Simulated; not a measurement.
# O8S2Ni2, a composed functional: a self-consistent calculation at fixed positions

Program: an electronic-structure code (development build), plane waves with its own PAW datasets. The cell matches entry 2310561 of the Crystallography Open Database, at 0.990 times its volume per atom.

## Input

Lengths are in Å, energies in eV and positions fractional. Keys for the starting density, mixing and convergence are left out.

```yaml
crystal:
  lattice:
    - [2.568802, 3.907769, 0.0]
    - [2.568802, -3.907769, 0.0]
    - [0.0, 0.0, -6.316613]
  atoms:
    - { symbol: O, position: [0.25, 0.75, 0.95] }
    - { symbol: O, position: [0.75, 0.25, 0.45] }
    - { symbol: O, position: [0.75, 0.25, 0.05] }
    - { symbol: O, position: [0.25, 0.75, 0.55] }
    - { symbol: S, position: [0.36, 0.64, 0.75] }
    - { symbol: S, position: [0.64, 0.36, 0.25] }
    - { symbol: Ni, position: [0.0, 0.0, 0.0] }
    - { symbol: Ni, position: [0.0, 0.0, 0.5] }
    - { symbol: O, position: [0.73, 0.77, 0.75] }
    - { symbol: O, position: [0.27, 0.23, 0.25] }
    - { symbol: O, position: [0.77, 0.73, 0.25] }
    - { symbol: O, position: [0.23, 0.27, 0.75] }
kpoints:
  mp_grid: { grid: [4, 4, 3], shift: [0.0, 0.0, 0.0] }
magnetization:
  spin_polarized: false
scf:
  occupations: { method: fermi_dirac }
  lower_state_search: "off"
hamiltonian:
  pseudopotentials: { kind: paw }
  xc: { exchange: rpbe, correlation: none }
basis:
  ecutwfc: 420
```

## Result

- Free energy: -17876.3593 eV per cell, -1489.6966 eV per atom (its zero depends on the PAW datasets)
- Energy extrapolated to zero smearing: -17876.2393 eV per cell
- Valence electrons: 96
- k-points at the start of the run: 14
- Spin: not polarised

Electrons near each atom are the smooth valence density's integral over a sphere (radii in Å: O 0.95, S 1.32, Ni 1.38). The spheres may overlap, only waves up to 11 Å⁻¹ are summed, and the values aren't ionic charges.

| Atom | Electrons |
|---|---|
| O 1 | 5.88 |
| O 2 | 5.88 |
| O 3 | 5.88 |
| O 4 | 5.88 |
| S 5 | 8.67 |
| S 6 | 8.67 |
| Ni 7 | 17.82 |
| Ni 8 | 17.82 |
| O 9 | 5.83 |
| O 10 | 5.83 |
| O 11 | 5.83 |
| O 12 | 5.83 |

Long-wave Fourier components of the smooth valence density, as its integral over the cell times exp(-iG·r), in electrons:

| h k l | d, Å | Re | Im |
|---|---|---|---|
| 0 1 0 | 4.293 | 26.0 | 0.00 |
| 1 0 0 | 4.293 | 26.0 | 0.00 |
| 1 -1 0 | 3.908 | 27.7 | 0.00 |
| 0 1 1 | 3.551 | -10.4 | 0.00 |
| 0 1 -1 | 3.551 | 10.4 | 0.00 |
| 1 0 1 | 3.551 | 10.4 | 0.00 |
| 1 0 -1 | 3.551 | -10.4 | 0.00 |
| 1 -1 1 | 3.323 | -9.71 | 0.00 |
| 1 -1 -1 | 3.323 | 9.71 | 0.00 |
| 0 0 2 | 3.158 | 19.3 | 0.00 |
| 1 1 0 | 2.569 | 28.0 | 0.00 |
| 0 1 2 | 2.544 | 26.9 | 0.00 |
| 0 1 -2 | 2.544 | 26.9 | 0.00 |
| 1 0 2 | 2.544 | 26.9 | 0.00 |

This state isn't known to be the ground state.
